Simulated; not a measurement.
# O2NaFe, LDA: a self-consistent calculation at fixed positions

Program: an electronic-structure code (development build), plane waves with its own PAW datasets. The cell is a known structure type with other elements put in, at an estimated volume. It was generated, and needn't be a real material.

## Input

Lengths are in Å, energies in eV and positions fractional. Keys for the starting density, mixing and convergence are left out.

```yaml
crystal:
  lattice:
    - [0.0, 2.80993059, 0.0]
    - [2.76571844, -1.40496529, 0.0]
    - [-0.55977596, 1.40496529, -5.2221875]
  atoms:
    - { symbol: O, position: [0.278, 0.761, 0.205] }
    - { symbol: O, position: [0.722, 0.239, 0.795] }
    - { symbol: Na, position: [0.5, 0.5, 0.5] }
    - { symbol: Fe, position: [0.0, 0.0, 0.0], spin: 4, spin_axis: [1.0, 0.0, 0.0] }
kpoints:
  mp_grid: { grid: [7, 7, 4], shift: [0.0, 0.5, 0.5] }
magnetization:
  noncollinear: true
  spin_orbit: false
  spin_spiral: { q: [0.142857, 0.0, 0.0] }
scf:
  occupations: { method: fermi_dirac }
hamiltonian:
  pseudopotentials: { kind: paw }
  xc: lda
basis:
  ecutwfc: 420
```

## Result

- Free energy: -6997.6475 eV per cell, -1749.4119 eV per atom (its zero depends on the PAW datasets)
- Energy extrapolated to zero smearing: -6997.6037 eV per cell
- Valence electrons: 37
- k-points at the start of the run: 98
- Spin: spinor wavefunctions

Electrons near each atom are the smooth valence density's integral over a sphere (radii in Å: O 0.95, Na 1.40, Fe 1.40). The spheres may overlap, only waves up to 11 Å⁻¹ are summed, and the values aren't ionic charges. The spin moments are the program's own, under a smooth weight round each atom that overlaps its neighbours', so an atom can show some of a neighbour's spin and they needn't add up to the total. Each is in the spiral's frame at its atom.

| Atom | Electrons | Spin moment (x, y, z), μB |
|---|---|---|
| O 1 | 5.66 | 0.36, 0.03, 0.00 |
| O 2 | 5.66 | 0.36, -0.03, 0.00 |
| Na 3 | 8.66 | 0.01, 0.00, 0.00 |
| Fe 4 | 16.30 | 2.50, 0.00, 0.00 |

Long-wave Fourier components of the smooth valence density, as the integral over the cell of the density times exp(-iG·r), in electrons:

| h k l | d, Å | Re | Im |
|---|---|---|---|
| 0 0 1 | 5.222 | 9.11 | 0.00 |
| 0 1 0 | 2.750 | 4.88 | 0.00 |
| 0 0 2 | 2.611 | 9.77 | 0.00 |
| 0 1 -1 | 2.548 | 8.99 | 0.00 |
| 1 0 0 | 2.461 | 2.58 | 0.00 |
| 1 -1 1 | 2.461 | 2.58 | 0.00 |
| 1 0 1 | 2.407 | 8.40 | 0.00 |
| 1 -1 0 | 2.407 | 8.40 | 0.00 |
| 0 1 1 | 2.333 | 22.5 | 0.00 |
| 1 0 -1 | 2.080 | 19.9 | 0.00 |
| 1 -1 2 | 2.080 | 19.9 | 0.00 |
| 0 1 -2 | 2.003 | -0.42 | 0.00 |
| 1 0 2 | 1.987 | 0.82 | 0.00 |
| 1 -1 -1 | 1.987 | 0.83 | 0.00 |

This state isn't known to be the ground state.
